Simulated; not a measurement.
# Ir2CB2Te, PBE: a self-consistent calculation at fixed positions

Program: an electronic-structure code (development build), plane waves with its own PAW datasets. The cell is a known structure type with other elements put in, then strained and with its atoms displaced. It was generated, and needn't be a real material.

## Input

Lengths are in Å, energies in eV and positions fractional. Keys for the starting density, mixing and convergence are left out.

```yaml
crystal:
  lattice:
    - [0.024778, 3.749681, 0.015165]
    - [3.739097, 0.024778, 0.090866]
    - [1.759685, 1.866827, -5.100436]
  atoms:
    - { symbol: Ir, position: [0.714743, 0.243486, 0.512817] }
    - { symbol: Ir, position: [0.24352, 0.752022, 0.497828] }
    - { symbol: C, position: [0.033636, 0.960359, 0.000809] }
    - { symbol: B, position: [0.13648, 0.10979, 0.707692] }
    - { symbol: B, position: [0.8449, 0.814049, 0.317628] }
    - { symbol: Te, position: [0.436908, 0.496716, 0.025795] }
kpoints:
  mp_grid: { grid: [5, 5, 4], shift: [0.5, 0.5, 0.5] }
magnetization:
  spin_polarized: false
scf:
  occupations: { method: fermi_dirac }
  lower_state_search: "off"
hamiltonian:
  pseudopotentials: { kind: paw }
  xc: pbe
basis:
  ecutwfc: 420
```

## Result

- Free energy: -31410.7359 eV per cell, -5235.1227 eV per atom (its zero depends on the PAW datasets)
- Energy extrapolated to zero smearing: -31410.7122 eV per cell
- Valence electrons: 60
- k-points at the start of the run: 50
- Spin: not polarised

Electrons near each atom are the smooth valence density's integral over a sphere (radii in Å: Ir 1.40, C 1.06, B 1.15, Te 1.40). The spheres may overlap, only waves up to 11 Å⁻¹ are summed, and the values aren't ionic charges.

| Atom | Electrons |
|---|---|
| Ir 1 | 16.58 |
| Ir 2 | 16.64 |
| C 3 | 3.96 |
| B 4 | 3.74 |
| B 5 | 3.63 |
| Te 6 | 13.97 |

Long-wave Fourier components of the smooth valence density, as its integral over the cell times exp(-iG·r), in electrons:

| h k l | d, Å | Re | Im |
|---|---|---|---|
| 0 0 1 | 5.149 | -13.5 | -1.04 |
| 0 1 0 | 3.567 | -5.31 | 0.94 |
| 1 0 0 | 3.532 | -7.02 | -4.77 |
| 1 0 1 | 3.515 | -4.74 | -2.94 |
| 0 1 1 | 3.459 | -5.43 | 2.37 |
| 1 1 1 | 2.664 | -5.14 | 0.71 |
| 1 -1 0 | 2.629 | -5.50 | -0.37 |
| 0 1 -1 | 2.590 | -9.32 | -1.70 |
| 0 0 2 | 2.574 | 24.6 | -3.42 |
| 1 0 -1 | 2.541 | -4.65 | -4.52 |
| 1 0 2 | 2.522 | -7.99 | -0.78 |
| 0 1 2 | 2.469 | -8.58 | 2.66 |
| 1 1 0 | 2.405 | 23.2 | 5.11 |
| 1 -1 1 | 2.369 | 23.2 | 2.26 |

This state isn't known to be the ground state.
